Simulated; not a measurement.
# Bi2Cl4S2Cu2, r2SCAN: a self-consistent calculation at fixed positions

Program: an electronic-structure code (development build), plane waves with its own PAW datasets. The cell is a crystal's, with a point defect. It was generated, and needn't be a real material.

## Input

Lengths are in Å, energies in eV and positions fractional. Keys for the starting density, mixing and convergence are left out.

```yaml
crystal:
  lattice:
    - [4.086093, 0.029402, 0.017834]
    - [1.995688, -6.588727, 0.010877]
    - [-0.03863, 0.002635, -8.918114]
  atoms:
    - { symbol: Bi, position: [0.337268, 0.362982, 0.768688] }
    - { symbol: Bi, position: [0.711338, 0.622493, 0.227277] }
    - { symbol: Cl, position: [0.299291, 0.323406, 0.441669] }
    - { symbol: Cl, position: [0.653763, 0.706361, 0.939985] }
    - { symbol: Cl, position: [0.656324, 0.690146, 0.553689] }
    - { symbol: Cl, position: [0.359109, 0.294499, 0.079782] }
    - { symbol: S, position: [0.08869, 0.956511, 0.496019] }
    - { symbol: Cu, position: [0.980485, 0.997707, 0.005002] }
    - { symbol: Cu, position: [0.892491, 0.162349, 0.736817] }
    - { symbol: S, position: [0.027022, 0.903815, 0.25951] }
kpoints:
  mp_grid: { grid: [5, 3, 2], shift: [0.0, 0.0, 0.0] }
magnetization:
  spin_polarized: false
scf:
  occupations: { method: fermi_dirac }
  lower_state_search: "off"
hamiltonian:
  pseudopotentials: { kind: paw }
  xc: r2scan
basis:
  ecutwfc: 500
```

## Result

- Free energy: -44230.9454 eV per cell, -4423.0945 eV per atom (its zero depends on the PAW datasets)
- Energy extrapolated to zero smearing: -44230.8599 eV per cell
- Valence electrons: 108
- k-points at the start of the run: 16
- Spin: not polarised

Electrons near each atom are the smooth valence density's integral over a sphere (radii in Å: Bi 1.40, Cl 1.28, S 1.32, Cu 1.40). The spheres may overlap, only waves up to 11 Å⁻¹ are summed, and the values aren't ionic charges.

| Atom | Electrons |
|---|---|
| Bi 1 | 12.80 |
| Bi 2 | 12.55 |
| Cl 3 | 6.14 |
| Cl 4 | 6.18 |
| Cl 5 | 6.12 |
| Cl 6 | 6.17 |
| S 7 | 5.14 |
| Cu 8 | 18.11 |
| Cu 9 | 18.60 |
| S 10 | 5.36 |

Long-wave Fourier components of the smooth valence density, as its integral over the cell times exp(-iG·r), in electrons:

| h k l | d, Å | Re | Im |
|---|---|---|---|
| 0 0 1 | 8.918 | 14.0 | 11.4 |
| 0 1 0 | 6.603 | 10.3 | -11.5 |
| 0 1 -1 | 5.308 | -14.6 | -5.41 |
| 0 1 1 | 5.305 | 37.3 | 5.89 |
| 0 0 2 | 4.459 | -6.11 | -4.07 |
| 1 0 0 | 3.919 | 17.8 | 10.2 |
| 1 1 0 | 3.887 | 18.0 | -2.03 |
| 0 1 -2 | 3.696 | 16.3 | 15.8 |
| 0 1 2 | 3.694 | 16.1 | 12.8 |
| 1 0 -1 | 3.599 | 8.74 | -1.78 |
| 1 0 1 | 3.577 | 10.2 | 9.87 |
| 1 1 -1 | 3.575 | 15.2 | -9.45 |
| 1 1 1 | 3.553 | 5.83 | 17.0 |
| 0 2 0 | 3.301 | -1.31 | -8.37 |

This state isn't known to be the ground state.
